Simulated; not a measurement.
# Tb6In2N2, r2SCAN: a self-consistent calculation at fixed positions

Program: an electronic-structure code (development build), plane waves with its own PAW datasets. The cell matches entry 1533893 of the Crystallography Open Database, at 1.012 times its volume per atom.

## Input

Lengths are in Å, energies in eV and positions fractional. Keys for the starting density, mixing and convergence are left out.

```yaml
crystal:
  lattice:
    - [4.83207145, 4.83207145, 0.0]
    - [0.0, 4.83207145, 4.83207145]
    - [4.83207145, 0.0, 4.83207145]
  atoms:
    - { symbol: Tb, position: [0.0, 0.5, 0.5] }
    - { symbol: Tb, position: [0.5, 0.0, 0.0] }
    - { symbol: Tb, position: [0.0, 0.5, 0.0] }
    - { symbol: Tb, position: [0.5, 0.0, 0.5] }
    - { symbol: Tb, position: [0.0, 0.0, 0.5] }
    - { symbol: Tb, position: [0.5, 0.5, 0.0] }
    - { symbol: In, position: [0.0, 0.0, 0.0] }
    - { symbol: In, position: [0.5, 0.5, 0.5] }
    - { symbol: "N", position: [0.25, 0.25, 0.25] }
    - { symbol: "N", position: [0.75, 0.75, 0.75] }
kpoints:
  mp_grid: { grid: [3, 3, 3], shift: [0.0, 0.0, 0.0] }
magnetization:
  spin_polarized: true
scf:
  occupations: { method: fermi_dirac }
hamiltonian:
  pseudopotentials: { kind: paw }
  xc: r2scan
basis:
  ecutwfc: 500
```

## Result

- Free energy: -71746.2803 eV per cell, -7174.6280 eV per atom (its zero depends on the PAW datasets)
- Energy extrapolated to zero smearing: -71746.1505 eV per cell
- Valence electrons: 150
- k-points at the start of the run: 4
- Spin: collinear
- Total spin moment of the cell: about 36.6 μB

Electrons near each atom are the smooth valence density's integral over a sphere (radii in Å: Tb 1.40, In 1.40, N 1.02). The spheres may overlap, only waves up to 11 Å⁻¹ are summed, and the values aren't ionic charges. The spin moments are the program's own, from other spheres that don't overlap.

| Atom | Electrons | Spin moment, μB |
|---|---|---|
| Tb 1 | 16.79 | 5.93 |
| Tb 2 | 16.79 | 5.93 |
| Tb 3 | 16.79 | 5.93 |
| Tb 4 | 16.79 | 5.93 |
| Tb 5 | 16.79 | 5.93 |
| Tb 6 | 16.79 | 5.93 |
| In 7 | 11.57 | -0.14 |
| In 8 | 11.57 | -0.14 |
| N 9 | 4.91 | -0.09 |
| N 10 | 4.91 | -0.09 |

Long-wave Fourier components of the smooth valence density, as its integral over the cell times exp(-iG·r), in electrons:

| h k l | d, Å | Re | Im |
|---|---|---|---|
| 0 1 1 | 4.832 | -18.3 | 0.00 |
| 1 0 1 | 4.832 | -18.3 | 0.00 |
| 1 1 0 | 4.832 | -18.3 | 0.00 |
| 0 1 -1 | 3.417 | -0.58 | 0.00 |
| 1 0 -1 | 3.417 | -0.58 | 0.00 |
| 1 1 2 | 3.417 | -0.58 | 0.00 |
| 1 2 1 | 3.417 | -0.58 | 0.00 |
| 1 -1 0 | 3.417 | -0.58 | 0.00 |
| 2 1 1 | 3.417 | -0.58 | 0.00 |
| 0 0 2 | 2.790 | 72.4 | 0.00 |
| 0 2 0 | 2.790 | 72.4 | 0.00 |
| 2 0 0 | 2.790 | 72.4 | 0.00 |
| 2 2 2 | 2.790 | 72.4 | 0.00 |
| 0 2 2 | 2.416 | 74.7 | 0.00 |

This state isn't known to be the ground state. An open f shell has many self-consistent states, and a run often ends in a higher one.
